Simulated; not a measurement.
# Li2GeTeO6, a composed functional: a self-consistent calculation at fixed positions

Program: an electronic-structure code (development build), plane waves with its own PAW datasets. The cell is strained, with displaced atoms. It was generated, and needn't be a real material.

## Input

Lengths are in Å, energies in eV and positions fractional. Keys for the starting density, mixing and convergence are left out.

```yaml
crystal:
  lattice:
    - [2.497973, 4.311346, -0.011442]
    - [-2.501927, 4.313629, -0.001776]
    - [-0.007927, -2.882291, 4.752757]
  atoms:
    - { symbol: Li, position: [0.332207, 0.301018, 0.933994] }
    - { symbol: Li, position: [0.036605, 0.036251, 0.106603] }
    - { symbol: Ge, position: [0.503619, 0.511441, 0.514791] }
    - { symbol: Te, position: [0.831507, 0.85293, 0.474356] }
    - { symbol: O, position: [0.905337, 0.602468, 0.754772] }
    - { symbol: O, position: [0.219281, 0.886858, 0.704154] }
    - { symbol: O, position: [0.617155, 0.237514, 0.740165] }
    - { symbol: O, position: [0.103397, 0.447414, 0.273878] }
    - { symbol: O, position: [0.733397, 0.089945, 0.291838] }
    - { symbol: O, position: [0.41644, 0.749614, 0.271397] }
kpoints:
  mp_grid: { grid: [4, 4, 4], shift: [0.0, 0.0, 0.0] }
magnetization:
  spin_polarized: false
scf:
  occupations: { method: fermi_dirac, width: 0.0562 }
  lower_state_search: "off"
hamiltonian:
  pseudopotentials: { kind: paw }
  xc: { exchange: pbe, correlation: pbe }
basis:
  ecutwfc: 420
```

## Result

- Free energy: -15087.3487 eV per cell, -1508.7349 eV per atom (its zero depends on the PAW datasets)
- Energy extrapolated to zero smearing: -15087.3487 eV per cell
- Valence electrons: 72
- k-points at the start of the run: 36
- Spin: not polarised

Electrons near each atom are the smooth valence density's integral over a sphere (radii in Å: Li 1.40, Ge 1.40, Te 1.40, O 0.95). The spheres may overlap, only waves up to 11 Å⁻¹ are summed, and the values aren't ionic charges.

| Atom | Electrons |
|---|---|
| Li 1 | 3.23 |
| Li 2 | 3.50 |
| Ge 3 | 14.11 |
| Te 4 | 15.89 |
| O 5 | 5.62 |
| O 6 | 5.88 |
| O 7 | 5.74 |
| O 8 | 5.77 |
| O 9 | 6.04 |
| O 10 | 5.71 |

Long-wave Fourier components of the smooth valence density, as its integral over the cell times exp(-iG·r), in electrons:

| h k l | d, Å | Re | Im |
|---|---|---|---|
| 0 0 1 | 4.748 | -24.2 | -1.20 |
| 0 1 0 | 4.143 | -3.04 | 9.36 |
| 1 0 0 | 4.132 | -3.74 | 8.42 |
| 1 1 -1 | 4.131 | -8.73 | -10.5 |
| 1 0 -1 | 3.704 | 6.39 | -9.33 |
| 0 1 -1 | 3.695 | 2.01 | -8.61 |
| 1 1 0 | 3.684 | 8.57 | 12.1 |
| 0 1 1 | 2.752 | 4.51 | -11.8 |
| 1 1 -2 | 2.750 | 10.9 | 12.1 |
| 1 0 1 | 2.742 | 5.38 | -9.61 |
| 1 -1 0 | 2.500 | 6.93 | 1.14 |
| 1 2 -1 | 2.493 | 7.46 | -3.98 |
| 2 1 -1 | 2.491 | 9.27 | -2.98 |
| 1 0 -2 | 2.384 | -1.35 | 4.07 |

This state isn't known to be the ground state.
